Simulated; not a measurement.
# KSi3Se7, a composed functional: a self-consistent calculation at fixed positions

Program: an electronic-structure code (development build), plane waves with its own PAW datasets. The cell is a known structure type with other elements put in, at an estimated volume, with no exact symmetry. It was generated, and needn't be a real material.

## Input

Lengths are in Å, energies in eV and positions fractional. Keys for the starting density, mixing and convergence are left out.

```yaml
crystal:
  lattice:
    - [-0.11904143, 5.14976206, 0.03868214]
    - [5.47826227, -2.6708064, 4.13777649]
    - [5.65981198, 2.41547351, -4.53064247]
  atoms:
    - { symbol: K, position: [0.991676, 0.995423, 0.99773] }
    - { symbol: Si, position: [0.394948, 0.626079, 0.845926] }
    - { symbol: Si, position: [0.380879, 0.130495, 0.390465] }
    - { symbol: Si, position: [0.094441, 0.593716, 0.412216] }
    - { symbol: Se, position: [0.705178, 0.804704, 0.389406] }
    - { symbol: Se, position: [0.701533, 0.604191, 0.200122] }
    - { symbol: Se, position: [0.038572, 0.271984, 0.191134] }
    - { symbol: Se, position: [0.050476, 0.814241, 0.723845] }
    - { symbol: Se, position: [0.486373, 0.293051, 0.719185] }
    - { symbol: Se, position: [0.080718, 0.290216, 0.710581] }
    - { symbol: Se, position: [0.434181, 0.940229, 0.058592] }
kpoints:
  mp_grid: { grid: [4, 3, 3], shift: [0.0, 0.0, 0.5] }
magnetization:
  spin_polarized: false
scf:
  occupations: { method: fermi_dirac }
  lower_state_search: "off"
hamiltonian:
  pseudopotentials: { kind: paw }
  xc: { exchange: r2scan, correlation: pbe }
basis:
  ecutwfc: 500
```

## Result

- Free energy: -41795.1837 eV per cell, -3799.5622 eV per atom (its zero depends on the PAW datasets)
- Energy extrapolated to zero smearing: -41795.0779 eV per cell
- Valence electrons: 133
- k-points at the start of the run: 19
- Spin: not polarised

Electrons near each atom are the smooth valence density's integral over a sphere (radii in Å: K 1.40, Si 1.40, Se 1.40). The spheres may overlap, only waves up to 11 Å⁻¹ are summed, and the values aren't ionic charges.

| Atom | Electrons |
|---|---|
| K 1 | 8.43 |
| Si 2 | 2.59 |
| Si 3 | 2.57 |
| Si 4 | 2.61 |
| Se 5 | 15.15 |
| Se 6 | 15.12 |
| Se 7 | 14.84 |
| Se 8 | 14.89 |
| Se 9 | 15.27 |
| Se 10 | 15.27 |
| Se 11 | 14.95 |

Long-wave Fourier components of the smooth valence density, as its integral over the cell times exp(-iG·r), in electrons:

| h k l | d, Å | Re | Im |
|---|---|---|---|
| 0 0 1 | 7.087 | 8.22 | -0.14 |
| 0 1 0 | 6.626 | 8.42 | 0.56 |
| 0 1 1 | 5.555 | 29.2 | -0.78 |
| 1 -1 0 | 4.752 | 23.9 | 0.18 |
| 1 0 1 | 4.590 | 24.3 | 0.21 |
| 1 0 0 | 4.452 | 9.37 | 1.56 |
| 1 -1 1 | 4.404 | 9.55 | -3.03 |
| 0 1 -1 | 4.345 | -5.11 | -4.20 |
| 1 -1 -1 | 3.608 | -28.4 | 3.09 |
| 0 0 2 | 3.544 | -34.1 | -21.4 |
| 0 1 2 | 3.495 | 6.18 | 21.7 |
| 1 -2 0 | 3.457 | -29.2 | -3.53 |
| 1 0 2 | 3.445 | -28.4 | -5.43 |
| 1 1 1 | 3.354 | -27.5 | 4.45 |

This state isn't known to be the ground state.
